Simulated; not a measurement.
# O6V2B2, LDA +U: a self-consistent calculation at fixed positions

Program: an electronic-structure code (development build), plane waves with its own PAW datasets. The cell is strained, with displaced atoms. It was generated, and needn't be a real material.

## Input

Lengths are in Å, energies in eV and positions fractional. Keys for the starting density, mixing and convergence are left out.

```yaml
crystal:
  lattice:
    - [2.346688, 4.017659, -0.046494]
    - [-2.40433, 4.050939, -0.079656]
    - [-2.350405, 1.285166, 4.882035]
  atoms:
    - { symbol: O, position: [0.915343, 0.501913, 0.74328] }
    - { symbol: O, position: [0.562739, 0.17172, 0.783003] }
    - { symbol: O, position: [0.222309, 0.851311, 0.727132] }
    - { symbol: O, position: [0.074233, 0.470124, 0.222371] }
    - { symbol: O, position: [0.435055, 0.830281, 0.221898] }
    - { symbol: O, position: [0.76852, 0.182257, 0.259667] }
    - { symbol: V, position: [0.04619, 0.978837, 0.998834] }
    - { symbol: V, position: [0.485023, 0.986832, 0.495158] }
    - { symbol: B, position: [0.238297, 0.49196, 0.757386] }
    - { symbol: B, position: [0.743078, 0.48901, 0.255348] }
kpoints:
  mp_grid: { grid: [5, 5, 4], shift: [0.5, 0.0, 0.0] }
magnetization:
  spin_polarized: true
scf:
  occupations: { method: gaussian, width: 0.1065 }
hamiltonian:
  pseudopotentials: { kind: paw }
  xc: lda
  hubbard:
    projectors: all-electron-ortho-atomic
    sites: [{ species: V, l: d, u_eff: 5.88 }, { species: O, l: p, u_eff: 0.0 }]
    v: [{ species: [V, O], l: [d, p], v: 1.01, r_cut: 2.174 }]
basis:
  ecutwfc: 420
```

## Result

- Free energy: -9352.6441 eV per cell, -935.2644 eV per atom (its zero depends on the PAW datasets)
- Energy extrapolated to zero smearing: -9352.6441 eV per cell
- Valence electrons: 68
- k-points at the start of the run: 51
- Spin: collinear
- Total spin moment of the cell: about 4.0 μB

Electrons near each atom are the smooth valence density's integral over a sphere (radii in Å: O 0.95, V 1.40, B 1.15). The spheres may overlap, only waves up to 11 Å⁻¹ are summed, and the values aren't ionic charges. The spin moments are the program's own, from other spheres that don't overlap.

| Atom | Electrons | Spin moment, μB |
|---|---|---|
| O 1 | 5.80 | -0.02 |
| O 2 | 5.76 | -0.02 |
| O 3 | 5.80 | -0.03 |
| O 4 | 5.77 | -0.02 |
| O 5 | 5.89 | -0.02 |
| O 6 | 5.84 | -0.02 |
| V 7 | 12.86 | 1.44 |
| V 8 | 12.56 | 1.54 |
| B 9 | 3.84 | 0.01 |
| B 10 | 4.39 | 0.01 |

Long-wave Fourier components of the smooth valence density, as the integral over the cell of the density times exp(-iG·r), in electrons:

| h k l | d, Å | Re | Im |
|---|---|---|---|
| 0 0 1 | 4.918 | 1.73 | -0.26 |
| 0 1 1 | 3.938 | -1.29 | 0.35 |
| 1 1 0 | 3.921 | -0.86 | -5.03 |
| 1 0 0 | 3.918 | 0.76 | -3.33 |
| 0 1 0 | 3.639 | 15.3 | 0.31 |
| 1 0 -1 | 3.568 | 12.4 | -2.55 |
| 1 1 1 | 3.493 | 11.1 | 1.03 |
| 1 1 -1 | 2.764 | 17.6 | 0.71 |
| 1 0 1 | 2.727 | 16.8 | -1.04 |
| 0 1 2 | 2.710 | 21.1 | 4.76 |
| 0 0 2 | 2.459 | -9.48 | -1.37 |
| 0 1 -1 | 2.430 | 0.42 | -0.43 |
| 1 0 -2 | 2.393 | 1.61 | -0.98 |
| 1 -1 -1 | 2.375 | 0.09 | -2.82 |

This state isn't known to be the ground state.
